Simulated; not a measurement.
# Cs3Au3As2, PBE: a self-consistent calculation at fixed positions

Program: an electronic-structure code (development build), plane waves with its own PAW datasets. The cell is a known structure type with other elements put in, then strained and with its atoms displaced. It was generated, and needn't be a real material.

## Input

Lengths are in Å, energies in eV and positions fractional. Keys for the starting density, mixing and convergence are left out.

```yaml
crystal:
  lattice:
    - [3.127766, 5.881005, 0.038808]
    - [-3.187562, 5.915528, 0.08994]
    - [-3.225008, 2.066759, 7.365174]
  atoms:
    - { symbol: Cs, position: [0.451007, 0.018249, 0.513678] }
    - { symbol: Cs, position: [0.102196, 0.848927, 0.240494] }
    - { symbol: Cs, position: [0.88439, 0.120236, 0.715624] }
    - { symbol: Au, position: [0.401811, 0.554216, 0.959058] }
    - { symbol: Au, position: [0.018301, 0.520625, 0.970421] }
    - { symbol: Au, position: [0.488039, 0.024253, 0.015123] }
    - { symbol: As, position: [0.332978, 0.527699, 0.732801] }
    - { symbol: As, position: [0.74609, 0.473426, 0.284992] }
kpoints:
  mp_grid: { grid: [4, 4, 3], shift: [0.0, 0.0, 0.5] }
magnetization:
  spin_polarized: false
scf:
  occupations: { method: fermi_dirac }
  lower_state_search: "off"
hamiltonian:
  pseudopotentials: { kind: paw }
  xc: pbe
basis:
  ecutwfc: 420
```

## Result

- Free energy: -66172.1197 eV per cell, -8271.5150 eV per atom (its zero depends on the PAW datasets)
- Energy extrapolated to zero smearing: -66172.1176 eV per cell
- Valence electrons: 114
- k-points at the start of the run: 26
- Spin: not polarised

Electrons near each atom are the smooth valence density's integral over a sphere (radii in Å: Cs 1.40, Au 1.40, As 1.40). The spheres may overlap, only waves up to 11 Å⁻¹ are summed, and the values aren't ionic charges.

| Atom | Electrons |
|---|---|
| Cs 1 | 6.69 |
| Cs 2 | 6.71 |
| Cs 3 | 6.76 |
| Au 4 | 18.19 |
| Au 5 | 17.73 |
| Au 6 | 17.70 |
| As 7 | 14.67 |
| As 8 | 13.79 |

Long-wave Fourier components of the smooth valence density, as its integral over the cell times exp(-iG·r), in electrons:

| h k l | d, Å | Re | Im |
|---|---|---|---|
| 0 0 1 | 7.316 | 38.6 | 6.65 |
| 1 1 0 | 5.664 | 0.65 | 7.34 |
| 0 1 1 | 5.450 | -14.5 | -0.23 |
| 1 0 0 | 5.370 | -16.4 | -12.1 |
| 1 1 1 | 5.243 | -35.1 | 20.4 |
| 1 0 -1 | 4.955 | -26.3 | -6.87 |
| 0 1 0 | 4.933 | -26.9 | 5.12 |
| 1 1 -1 | 3.973 | 8.10 | 3.46 |
| 0 1 2 | 3.965 | 6.40 | -17.2 |
| 1 0 1 | 3.893 | 11.3 | -16.6 |
| 0 0 2 | 3.658 | 12.6 | 8.58 |
| 1 1 2 | 3.559 | -30.4 | 8.88 |
| 1 0 -2 | 3.447 | -11.4 | -12.7 |
| 0 1 -1 | 3.412 | -12.5 | 11.3 |

This state isn't known to be the ground state.
